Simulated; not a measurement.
# O6V2Ba2, r2SCAN: a self-consistent calculation at fixed positions

Program: an electronic-structure code (development build), plane waves with its own PAW datasets. The cell is a known structure type with other elements put in, at an estimated volume. It was generated, and needn't be a real material.

## Input

Lengths are in Å, energies in eV and positions fractional. Keys for the starting density, mixing and convergence are left out.

```yaml
crystal:
  lattice:
    - [2.83272984, 4.90642826, 0.0]
    - [-2.83272984, 4.90642826, 0.0]
    - [0.0, 0.0, 4.7692231]
  atoms:
    - { symbol: O, position: [0.2964, 0.8518, 0.5] }
    - { symbol: O, position: [0.8518, 0.8518, 0.5] }
    - { symbol: O, position: [0.8518, 0.2964, 0.5] }
    - { symbol: V, position: [0.0, 0.0, 0.25594] }
    - { symbol: V, position: [0.0, 0.0, 0.74406] }
    - { symbol: Ba, position: [0.3333, 0.3334, 0.5] }
    - { symbol: Ba, position: [0.6667, 0.6666, 0.0] }
    - { symbol: O, position: [0.7036, 0.1482, 0.0] }
    - { symbol: O, position: [0.1482, 0.1482, 0.0] }
    - { symbol: O, position: [0.1482, 0.7036, 0.0] }
kpoints:
  mp_grid: { grid: [4, 4, 4], shift: [0.0, 0.0, 0.5] }
magnetization:
  spin_polarized: false
scf:
  occupations: { method: fermi_dirac }
  lower_state_search: "off"
hamiltonian:
  pseudopotentials: { kind: paw }
  xc: r2scan
basis:
  ecutwfc: 500
```

## Result

- Free energy: -21187.6038 eV per cell, -2118.7604 eV per atom (its zero depends on the PAW datasets)
- Energy extrapolated to zero smearing: -21187.5174 eV per cell
- Valence electrons: 82
- k-points at the start of the run: 14
- Spin: not polarised

Electrons near each atom are the smooth valence density's integral over a sphere (radii in Å: O 0.95, V 1.40, Ba 1.40). The spheres may overlap, only waves up to 11 Å⁻¹ are summed, and the values aren't ionic charges.

| Atom | Electrons |
|---|---|
| O 1 | 5.80 |
| O 2 | 5.80 |
| O 3 | 5.80 |
| V 4 | 14.25 |
| V 5 | 14.25 |
| Ba 6 | 7.35 |
| Ba 7 | 7.35 |
| O 8 | 5.78 |
| O 9 | 5.78 |
| O 10 | 5.78 |

Long-wave Fourier components of the smooth valence density, as its integral over the cell times exp(-iG·r), in electrons:

| h k l | d, Å | Re | Im |
|---|---|---|---|
| 0 1 0 | 4.906 | 24.7 | -0.01 |
| 1 1 0 | 4.906 | 24.7 | 0.01 |
| 1 0 0 | 4.906 | 24.7 | -0.01 |
| 0 0 1 | 4.769 | -0.73 | 0.00 |
| 0 1 1 | 3.420 | -0.68 | 0.98 |
| 0 1 -1 | 3.420 | -0.68 | 0.98 |
| 1 1 1 | 3.420 | -0.68 | -0.98 |
| 1 1 -1 | 3.420 | -0.68 | -0.98 |
| 1 0 1 | 3.420 | -0.68 | 0.98 |
| 1 0 -1 | 3.420 | -0.68 | 0.98 |
| 1 2 0 | 2.833 | 14.2 | 0.00 |
| 1 -1 0 | 2.833 | 14.2 | 0.00 |
| 2 1 0 | 2.833 | 14.2 | 0.00 |
| 0 2 0 | 2.453 | 0.96 | 0.00 |

This state isn't known to be the ground state.
